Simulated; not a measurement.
# Nb5Sr2O9, a composed functional: a self-consistent calculation at fixed positions

Program: an electronic-structure code (development build), plane waves with its own PAW datasets. The cell matches entry 1559554 of the Crystallography Open Database, at 1.011 times its volume per atom.

## Input

Lengths are in Å, energies in eV and positions fractional. Keys for the starting density, mixing and convergence are left out.

```yaml
crystal:
  lattice:
    - [4.155541, 0.0, 0.0]
    - [0.0, 4.155541, 0.0]
    - [0.0, 0.0, 12.083738]
  atoms:
    - { symbol: Nb, position: [0.0, 0.5, 0.5] }
    - { symbol: Nb, position: [0.5, 0.0, 0.5] }
    - { symbol: Nb, position: [0.5, 0.5, 0.328] }
    - { symbol: Nb, position: [0.5, 0.5, 0.672] }
    - { symbol: Nb, position: [0.5, 0.5, 0.0] }
    - { symbol: Sr, position: [0.0, 0.0, 0.1694] }
    - { symbol: Sr, position: [0.0, 0.0, 0.8306] }
    - { symbol: O, position: [0.5, 0.0, 0.0] }
    - { symbol: O, position: [0.0, 0.5, 0.0] }
    - { symbol: O, position: [0.5, 0.5, 0.165] }
    - { symbol: O, position: [0.5, 0.5, 0.835] }
    - { symbol: O, position: [0.5, 0.0, 0.329] }
    - { symbol: O, position: [0.0, 0.5, 0.329] }
    - { symbol: O, position: [0.5, 0.0, 0.671] }
    - { symbol: O, position: [0.0, 0.5, 0.671] }
    - { symbol: O, position: [0.0, 0.0, 0.5] }
kpoints:
  mp_grid: { grid: [4, 4, 2], shift: [0.0, 0.0, 0.5] }
magnetization:
  spin_polarized: false
scf:
  occupations: { method: fermi_dirac }
  lower_state_search: "off"
hamiltonian:
  pseudopotentials: { kind: paw }
  xc: { exchange: b88, correlation: lda }
basis:
  ecutwfc: 420
```

## Result

- Free energy: -35471.0712 eV per cell, -2216.9419 eV per atom (its zero depends on the PAW datasets)
- Energy extrapolated to zero smearing: -35470.9960 eV per cell
- Valence electrons: 139
- k-points at the start of the run: 6
- Spin: not polarised

Electrons near each atom are the smooth valence density's integral over a sphere (radii in Å: Nb 1.40, Sr 1.40, O 0.95). The spheres may overlap, only waves up to 11 Å⁻¹ are summed, and the values aren't ionic charges.

| Atom | Electrons |
|---|---|
| Nb 1 | 11.87 |
| Nb 2 | 11.87 |
| Nb 3 | 11.89 |
| Nb 4 | 11.89 |
| Nb 5 | 11.80 |
| Sr 6 | 7.98 |
| Sr 7 | 7.98 |
| O 8 | 5.75 |
| O 9 | 5.75 |
| O 10 | 5.82 |
| O 11 | 5.82 |
| O 12 | 5.83 |
| O 13 | 5.83 |
| O 14 | 5.83 |
| O 15 | 5.83 |
| O 16 | 5.89 |

Long-wave Fourier components of the smooth valence density, as its integral over the cell times exp(-iG·r), in electrons:

| h k l | d, Å | Re | Im |
|---|---|---|---|
| 0 0 1 | 12.084 | -14.4 | 0.00 |
| 0 0 2 | 6.042 | 11.4 | 0.00 |
| 0 1 0 | 4.155 | -19.8 | 0.00 |
| 1 0 0 | 4.155 | -19.8 | 0.00 |
| 0 0 3 | 4.028 | 11.4 | 0.00 |
| 0 1 1 | 3.930 | -4.57 | 0.00 |
| 0 1 -1 | 3.930 | -4.57 | 0.00 |
| 1 0 1 | 3.930 | -4.57 | 0.00 |
| 1 0 -1 | 3.930 | -4.57 | 0.00 |
| 0 1 2 | 3.424 | 4.48 | 0.00 |
| 0 1 -2 | 3.424 | 4.48 | 0.00 |
| 1 0 2 | 3.424 | 4.48 | 0.00 |
| 1 0 -2 | 3.424 | 4.48 | 0.00 |
| 0 0 4 | 3.021 | 13.0 | 0.00 |

This state isn't known to be the ground state.
